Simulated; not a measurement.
# Bi4Pd2O8H, r2SCAN: a self-consistent calculation at fixed positions

Program: an electronic-structure code (development build), plane waves with its own PAW datasets. The cell is a crystal's, with a point defect. It was generated, and needn't be a real material.

## Input

Lengths are in Å, energies in eV and positions fractional. Keys for the starting density, mixing and convergence are left out.

```yaml
crystal:
  lattice:
    - [-0.034747, 0.0814, 5.998225]
    - [4.52402, -4.362605, 2.914366]
    - [4.389528, 4.193366, -2.965072]
  atoms:
    - { symbol: Bi, position: [0.357105, 0.831722, 0.458343] }
    - { symbol: Bi, position: [0.184334, 0.483222, 0.87684] }
    - { symbol: Bi, position: [0.705352, 0.159442, 0.493199] }
    - { symbol: Bi, position: [0.841002, 0.473801, 0.134975] }
    - { symbol: Pd, position: [0.180688, 0.005284, 0.997497] }
    - { symbol: Pd, position: [0.689893, 0.000252, 0.01198] }
    - { symbol: O, position: [0.238398, 0.112758, 0.316068] }
    - { symbol: O, position: [0.374751, 0.707107, 0.099312] }
    - { symbol: O, position: [0.033672, 0.884968, 0.685266] }
    - { symbol: O, position: [0.919391, 0.320041, 0.930013] }
    - { symbol: O, position: [0.747962, 0.694397, 0.857131] }
    - { symbol: O, position: [0.83738, 0.928008, 0.298789] }
    - { symbol: O, position: [0.557153, 0.320742, 0.136366] }
    - { symbol: O, position: [0.421921, 0.121066, 0.676075] }
    - { symbol: H, position: [0.308866, 0.529778, 0.510476] }
kpoints:
  mp_grid: { grid: [4, 3, 3], shift: [0.0, 0.0, 0.0] }
magnetization:
  spin_polarized: false
scf:
  occupations: { method: fermi_dirac, width: 0.017 }
  lower_state_search: "off"
hamiltonian:
  pseudopotentials: { kind: paw }
  xc: r2scan
basis:
  ecutwfc: 500
```

## Result

- Free energy: -68165.4870 eV per cell, -4544.3658 eV per atom (its zero depends on the PAW datasets)
- Energy extrapolated to zero smearing: -68165.4831 eV per cell
- Valence electrons: 145
- k-points at the start of the run: 19
- Spin: not polarised

Electrons near each atom are the smooth valence density's integral over a sphere (radii in Å: Bi 1.40, Pd 1.40, O 0.95, H 0.66). The spheres may overlap, only waves up to 11 Å⁻¹ are summed, and the values aren't ionic charges.

| Atom | Electrons |
|---|---|
| Bi 1 | 12.68 |
| Bi 2 | 12.65 |
| Bi 3 | 12.75 |
| Bi 4 | 13.36 |
| Pd 5 | 17.50 |
| Pd 6 | 17.58 |
| O 7 | 5.69 |
| O 8 | 5.66 |
| O 9 | 5.59 |
| O 10 | 5.97 |
| O 11 | 5.58 |
| O 12 | 5.80 |
| O 13 | 5.69 |
| O 14 | 5.54 |
| H 15 | 0.56 |

Long-wave Fourier components of the smooth valence density, as its integral over the cell times exp(-iG·r), in electrons:

| h k l | d, Å | Re | Im |
|---|---|---|---|
| 0 1 0 | 6.321 | 28.9 | -4.13 |
| 0 0 1 | 6.083 | 31.7 | -6.16 |
| 1 0 -1 | 4.999 | 4.70 | -2.46 |
| 1 0 0 | 4.988 | 0.41 | 2.29 |
| 1 1 0 | 4.950 | 3.16 | -2.66 |
| 1 1 -1 | 4.863 | -0.13 | 2.43 |
| 0 1 1 | 4.454 | -9.50 | -4.74 |
| 0 1 -1 | 4.315 | -5.52 | 1.04 |
| 1 -1 -1 | 3.375 | 9.82 | 0.69 |
| 1 -1 0 | 3.340 | -16.7 | -1.88 |
| 1 2 0 | 3.306 | 17.7 | 8.55 |
| 1 1 1 | 3.272 | -19.3 | -13.3 |
| 1 0 -2 | 3.264 | -18.0 | -7.72 |
| 1 0 1 | 3.254 | 18.8 | 9.60 |

This state isn't known to be the ground state.
